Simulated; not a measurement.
# RhCs2I6, PBE: a self-consistent calculation at fixed positions

Program: an electronic-structure code (development build), plane waves with its own PAW datasets. The cell is a known structure type with other elements put in, then strained and with its atoms displaced. It was generated, and needn't be a real material.

## Input

Lengths are in Å, energies in eV and positions fractional. Keys for the starting density, mixing and convergence are left out.

```yaml
crystal:
  lattice:
    - [-0.123638, 5.244968, 5.753215]
    - [5.641393, -0.265706, 5.895283]
    - [5.51345, 5.259094, -0.137764]
  atoms:
    - { symbol: Rh, position: [0.995304, 0.999476, 0.021379] }
    - { symbol: Cs, position: [0.251035, 0.243005, 0.228265] }
    - { symbol: Cs, position: [0.73729, 0.738183, 0.742779] }
    - { symbol: I, position: [0.759739, 0.252545, 0.249612] }
    - { symbol: I, position: [0.206988, 0.817276, 0.216305] }
    - { symbol: I, position: [0.238942, 0.778035, 0.758891] }
    - { symbol: I, position: [0.79621, 0.216642, 0.776172] }
    - { symbol: I, position: [0.232489, 0.223093, 0.752434] }
    - { symbol: I, position: [0.738335, 0.739417, 0.241678] }
kpoints:
  mp_grid: { grid: [3, 3, 3], shift: [0.5, 0.5, 0.0] }
magnetization:
  spin_polarized: false
scf:
  occupations: { method: fermi_dirac }
  lower_state_search: "off"
hamiltonian:
  pseudopotentials: { kind: paw }
  xc: pbe
basis:
  ecutwfc: 420
```

## Result

- Free energy: -62826.5244 eV per cell, -6980.7249 eV per atom (its zero depends on the PAW datasets)
- Energy extrapolated to zero smearing: -62826.4265 eV per cell
- Valence electrons: 137
- k-points at the start of the run: 14
- Spin: not polarised

Electrons near each atom are the smooth valence density's integral over a sphere (radii in Å: Rh 1.40, Cs 1.40, I 1.40). The spheres may overlap, only waves up to 11 Å⁻¹ are summed, and the values aren't ionic charges.

| Atom | Electrons |
|---|---|
| Rh 1 | 16.70 |
| Cs 2 | 6.69 |
| Cs 3 | 6.69 |
| I 4 | 15.09 |
| I 5 | 15.41 |
| I 6 | 15.09 |
| I 7 | 15.21 |
| I 8 | 15.07 |
| I 9 | 15.06 |

Long-wave Fourier components of the smooth valence density, as its integral over the cell times exp(-iG·r), in electrons:

| h k l | d, Å | Re | Im |
|---|---|---|---|
| 0 1 0 | 6.710 | 28.4 | -0.98 |
| 0 0 1 | 6.497 | 23.2 | -1.88 |
| 1 0 0 | 6.488 | 25.4 | 0.50 |
| 1 1 1 | 6.288 | 22.0 | -1.73 |
| 1 1 0 | 5.888 | 31.4 | -12.9 |
| 0 1 1 | 5.635 | 30.5 | 1.24 |
| 1 0 1 | 5.376 | 33.5 | -0.95 |
| 1 0 -1 | 4.073 | -2.86 | -1.83 |
| 0 1 -1 | 4.072 | 0.59 | 0.14 |
| 1 2 1 | 4.069 | -1.61 | -7.01 |
| 1 -1 0 | 3.981 | 1.95 | -4.94 |
| 2 1 1 | 3.875 | 0.30 | -7.08 |
| 1 1 2 | 3.804 | -2.60 | 10.4 |
| 1 2 0 | 3.572 | 19.9 | -2.60 |

This state isn't known to be the ground state.
